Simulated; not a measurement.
# Mo5Sb4, a composed functional: a self-consistent calculation at fixed positions

Program: an electronic-structure code (development build), plane waves with its own PAW datasets. The cell is a known structure type with other elements put in, then strained and with its atoms displaced. It was generated, and needn't be a real material.

## Input

Lengths are in Å, energies in eV and positions fractional. Keys for the starting density, mixing and convergence are left out.

```yaml
crystal:
  lattice:
    - [0.004093, -0.008238, 3.599034]
    - [5.189355, -5.228443, 1.817331]
    - [5.161463, 5.204643, -1.805506]
  atoms:
    - { symbol: Mo, position: [0.988823, 0.010208, 0.010903] }
    - { symbol: Mo, position: [0.338098, 0.045758, 0.678013] }
    - { symbol: Mo, position: [0.368157, 0.306962, 0.070299] }
    - { symbol: Mo, position: [0.674776, 0.931385, 0.294561] }
    - { symbol: Mo, position: [0.655564, 0.677924, 0.942336] }
    - { symbol: Sb, position: [0.057503, 0.240195, 0.35272] }
    - { symbol: Sb, position: [0.306772, 0.642716, 0.241115] }
    - { symbol: Sb, position: [0.9554, 0.765158, 0.669649] }
    - { symbol: Sb, position: [0.696411, 0.357784, 0.756459] }
kpoints:
  mp_grid: { grid: [5, 3, 3], shift: [0.0, 0.5, 0.5] }
magnetization:
  spin_polarized: false
scf:
  occupations: { method: fermi_dirac }
  lower_state_search: "off"
hamiltonian:
  pseudopotentials: { kind: paw }
  xc: { exchange: slater, correlation: pbe }
basis:
  ecutwfc: 420
```

## Result

- Free energy: -49091.1535 eV per cell, -5454.5726 eV per atom (its zero depends on the PAW datasets)
- Energy extrapolated to zero smearing: -49091.0251 eV per cell
- Valence electrons: 130
- k-points at the start of the run: 23
- Spin: not polarised

Electrons near each atom are the smooth valence density's integral over a sphere (radii in Å: Mo 1.40, Sb 1.40). The spheres may overlap, only waves up to 11 Å⁻¹ are summed, and the values aren't ionic charges.

| Atom | Electrons |
|---|---|
| Mo 1 | 12.43 |
| Mo 2 | 12.45 |
| Mo 3 | 12.50 |
| Mo 4 | 12.46 |
| Mo 5 | 12.51 |
| Sb 6 | 13.19 |
| Sb 7 | 13.20 |
| Sb 8 | 13.24 |
| Sb 9 | 13.11 |

Long-wave Fourier components of the smooth valence density, as its integral over the cell times exp(-iG·r), in electrons:

| h k l | d, Å | Re | Im |
|---|---|---|---|
| 0 1 0 | 7.362 | 11.3 | 0.42 |
| 0 0 1 | 7.328 | 13.3 | -1.51 |
| 0 1 -1 | 5.212 | -4.17 | 1.47 |
| 0 1 1 | 5.175 | -8.37 | 0.34 |
| 0 2 0 | 3.681 | -14.6 | 0.27 |
| 0 0 2 | 3.664 | -20.4 | -3.80 |
| 1 1 -1 | 3.407 | 2.37 | 1.15 |
| 1 1 0 | 3.402 | 0.83 | -0.09 |
| 1 0 0 | 3.397 | 1.22 | 1.07 |
| 1 0 -1 | 3.397 | 6.13 | 2.32 |
| 0 2 -1 | 3.299 | 9.40 | -3.16 |
| 0 1 -2 | 3.290 | -0.23 | -0.13 |
| 0 2 1 | 3.280 | -3.01 | -1.52 |
| 0 1 2 | 3.271 | 7.14 | -7.43 |

This state isn't known to be the ground state.
